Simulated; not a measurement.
# AgLi2Pb, PBE: a self-consistent calculation at fixed positions

Program: an electronic-structure code (development build), plane waves with its own PAW datasets. The cell is strained, with displaced atoms. It was generated, and needn't be a real material.

## Input

Lengths are in Å, energies in eV and positions fractional. Keys for the starting density, mixing and convergence are left out.

```yaml
crystal:
  lattice:
    - [-0.083519, 3.395032, 3.554333]
    - [3.116176, -0.007131, 3.477945]
    - [3.170665, 3.373132, -0.061619]
  atoms:
    - { symbol: Ag, position: [0.711979, 0.70212, 0.771034] }
    - { symbol: Li, position: [0.288419, 0.216011, 0.214331] }
    - { symbol: Pb, position: [0.992907, 0.110496, 0.963556] }
    - { symbol: Li, position: [0.497648, 0.504856, 0.48223] }
kpoints:
  mp_grid: { grid: [5, 5, 5], shift: [0.5, 0.0, 0.5] }
magnetization:
  spin_polarized: false
scf:
  occupations: { method: cold, width: 0.1789 }
  lower_state_search: "off"
hamiltonian:
  pseudopotentials: { kind: paw }
  xc: pbe
basis:
  ecutwfc: 420
```

## Result

- Free energy: -19905.8209 eV per cell, -4976.4552 eV per atom (its zero depends on the PAW datasets)
- Energy extrapolated to zero smearing: -19905.8218 eV per cell
- Valence electrons: 39
- k-points at the start of the run: 63
- Spin: not polarised

Electrons near each atom are the smooth valence density's integral over a sphere (radii in Å: Ag 1.40, Li 1.40, Pb 1.40). The spheres may overlap, only waves up to 11 Å⁻¹ are summed, and the values aren't ionic charges.

| Atom | Electrons |
|---|---|
| Ag 1 | 18.29 |
| Li 2 | 2.71 |
| Pb 3 | 12.31 |
| Li 4 | 2.63 |

Long-wave Fourier components of the smooth valence density, as the integral over the cell of the density times exp(-iG·r), in electrons:

| h k l | d, Å | Re | Im |
|---|---|---|---|
| 1 0 0 | 3.954 | 3.37 | 12.8 |
| 0 0 1 | 3.919 | 9.55 | 14.5 |
| 0 1 0 | 3.837 | 1.17 | 6.05 |
| 1 1 1 | 3.823 | 11.8 | -15.3 |
| 1 1 0 | 3.545 | -5.06 | -12.5 |
| 1 0 1 | 3.388 | -5.50 | 1.09 |
| 0 1 1 | 3.183 | -5.69 | -6.43 |
| 2 1 1 | 2.454 | 17.1 | 4.35 |
| 0 1 -1 | 2.444 | 16.3 | -0.39 |
| 1 0 -1 | 2.418 | 18.4 | 1.86 |
| 1 -1 0 | 2.330 | 17.0 | 2.32 |
| 1 2 1 | 2.321 | 12.9 | 2.43 |
| 1 1 2 | 2.310 | 17.8 | 2.64 |
| 2 1 0 | 2.136 | 9.13 | -7.65 |

This state isn't known to be the ground state.
